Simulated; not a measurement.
# Ge2Lu2Au2, a composed functional: a self-consistent calculation at fixed positions

Program: an electronic-structure code (development build), plane waves with its own PAW datasets. The cell is a known structure type with other elements put in, at an estimated volume, with no exact symmetry. It was generated, and needn't be a real material.

## Input

Lengths are in Å, energies in eV and positions fractional. Keys for the starting density, mixing and convergence are left out.

```yaml
crystal:
  lattice:
    - [4.26015465, 0.02348337, 0.04396745]
    - [-2.1097405, 3.77557501, 0.01514969]
    - [0.07145187, 0.06967975, 6.95681305]
  atoms:
    - { symbol: Ge, position: [0.259996, 0.672071, 0.284882] }
    - { symbol: Ge, position: [0.637803, 0.304812, 0.759336] }
    - { symbol: Lu, position: [0.047699, 0.95275, 0.962346] }
    - { symbol: Lu, position: [0.917458, 0.942889, 0.536475] }
    - { symbol: Au, position: [0.329192, 0.700653, 0.692403] }
    - { symbol: Au, position: [0.613297, 0.309528, 0.210406] }
kpoints:
  mp_grid: { grid: [5, 5, 3], shift: [0.5, 0.5, 0.5] }
magnetization:
  spin_polarized: false
scf:
  occupations: { method: fermi_dirac }
  lower_state_search: "off"
hamiltonian:
  pseudopotentials: { kind: paw }
  xc: { exchange: { rpbe: 0.51, b88: 0.49 }, correlation: pbesol }
basis:
  ecutwfc: 420
```

## Result

- Free energy: -64543.1150 eV per cell, -10757.1858 eV per atom (its zero depends on the PAW datasets)
- Energy extrapolated to zero smearing: -64543.0848 eV per cell
- Valence electrons: 116
- k-points at the start of the run: 38
- Spin: not polarised

Electrons near each atom are the smooth valence density's integral over a sphere (radii in Å: Ge 1.40, Lu 1.40, Au 1.40). The spheres may overlap, only waves up to 11 Å⁻¹ are summed, and the values aren't ionic charges.

| Atom | Electrons |
|---|---|
| Ge 1 | 13.23 |
| Ge 2 | 13.51 |
| Lu 3 | 23.09 |
| Lu 4 | 23.26 |
| Au 5 | 18.42 |
| Au 6 | 18.09 |

Long-wave Fourier components of the smooth valence density, as the integral over the cell of the density times exp(-iG·r), in electrons:

| h k l | d, Å | Re | Im |
|---|---|---|---|
| 0 0 1 | 6.955 | -3.94 | 10.2 |
| 0 1 0 | 3.787 | 18.5 | 12.1 |
| 1 0 0 | 3.729 | 10.3 | -1.77 |
| 1 -1 0 | 3.696 | 6.15 | -14.6 |
| 0 0 2 | 3.477 | -8.05 | -9.06 |
| 0 1 1 | 3.353 | -5.77 | -0.75 |
| 1 0 1 | 3.325 | 0.87 | 0.00 |
| 0 1 -1 | 3.299 | 8.34 | -20.9 |
| 1 -1 1 | 3.275 | -3.45 | -13.7 |
| 1 -1 -1 | 3.253 | 4.97 | -27.3 |
| 1 0 -1 | 3.249 | 1.16 | -10.6 |
| 0 1 2 | 2.587 | 38.5 | 13.2 |
| 1 0 2 | 2.579 | 47.6 | 11.6 |
| 1 -1 2 | 2.543 | 48.3 | 2.16 |

This state isn't known to be the ground state.
